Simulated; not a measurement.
# Ti2La2Ge2, LDA +U: a self-consistent calculation at fixed positions

Program: an electronic-structure code (development build), plane waves with its own PAW datasets. The cell is a known structure type with other elements put in, at an estimated volume. It was generated, and needn't be a real material.

## Input

Lengths are in Å, energies in eV and positions fractional. Keys for the starting density, mixing and convergence are left out.

```yaml
crystal:
  lattice:
    - [4.155488, 0.0, 0.0]
    - [0.0, 4.155488, 0.0]
    - [0.0, 0.0, 7.902056]
  atoms:
    - { symbol: Ti, position: [0.75, 0.25, 0.0] }
    - { symbol: Ti, position: [0.25, 0.75, 0.0] }
    - { symbol: La, position: [0.25, 0.25, 0.657] }
    - { symbol: La, position: [0.75, 0.75, 0.343] }
    - { symbol: Ge, position: [0.25, 0.25, 0.299] }
    - { symbol: Ge, position: [0.75, 0.75, 0.701] }
kpoints:
  mp_grid: { grid: [4, 4, 3], shift: [0.5, 0.5, 0.5] }
magnetization:
  spin_polarized: false
scf:
  occupations: { method: fermi_dirac }
  lower_state_search: "off"
hamiltonian:
  pseudopotentials: { kind: paw }
  xc: lda
  hubbard:
    projectors: all-electron-ortho-atomic
    sites: [{ species: La, l: d, u_eff: 4.17 }]
basis:
  ecutwfc: 420
```

## Result

- Free energy: -25478.3901 eV per cell, -4246.3983 eV per atom (its zero depends on the PAW datasets)
- Energy extrapolated to zero smearing: -25478.2792 eV per cell
- Valence electrons: 74
- k-points at the start of the run: 6
- Spin: not polarised

Electrons near each atom are the smooth valence density's integral over a sphere (radii in Å: Ti 1.40, La 1.40, Ge 1.40). The spheres may overlap, only waves up to 11 Å⁻¹ are summed, and the values aren't ionic charges.

| Atom | Electrons |
|---|---|
| Ti 1 | 10.73 |
| Ti 2 | 10.73 |
| La 3 | 8.35 |
| La 4 | 8.35 |
| Ge 5 | 13.23 |
| Ge 6 | 13.23 |

Eigenvalues of the Hubbard occupation matrices (for one spin):

- La 3 5d: 0.15 0.15 0.19 0.30 0.30
- La 4 5d: 0.15 0.15 0.19 0.30 0.30

Long-wave Fourier components of the smooth valence density, as its integral over the cell times exp(-iG·r), in electrons:

| h k l | d, Å | Re | Im |
|---|---|---|---|
| 0 0 1 | 7.902 | 3.87 | 0.00 |
| 0 0 2 | 3.951 | -5.36 | 0.00 |
| 0 1 1 | 3.678 | -11.7 | 0.00 |
| 0 1 -1 | 3.678 | 11.7 | 0.00 |
| 1 0 1 | 3.678 | -11.7 | 0.00 |
| 1 0 -1 | 3.678 | 11.7 | 0.00 |
| 1 1 0 | 2.938 | -12.9 | 0.00 |
| 1 -1 0 | 2.938 | 12.9 | 0.00 |
| 0 1 2 | 2.863 | 4.27 | 0.00 |
| 0 1 -2 | 2.863 | -4.27 | 0.00 |
| 1 0 2 | 2.863 | 4.27 | 0.00 |
| 1 0 -2 | 2.863 | -4.27 | 0.00 |
| 1 1 1 | 2.754 | 22.9 | 0.00 |
| 1 1 -1 | 2.754 | 22.9 | 0.00 |

This state isn't known to be the ground state.
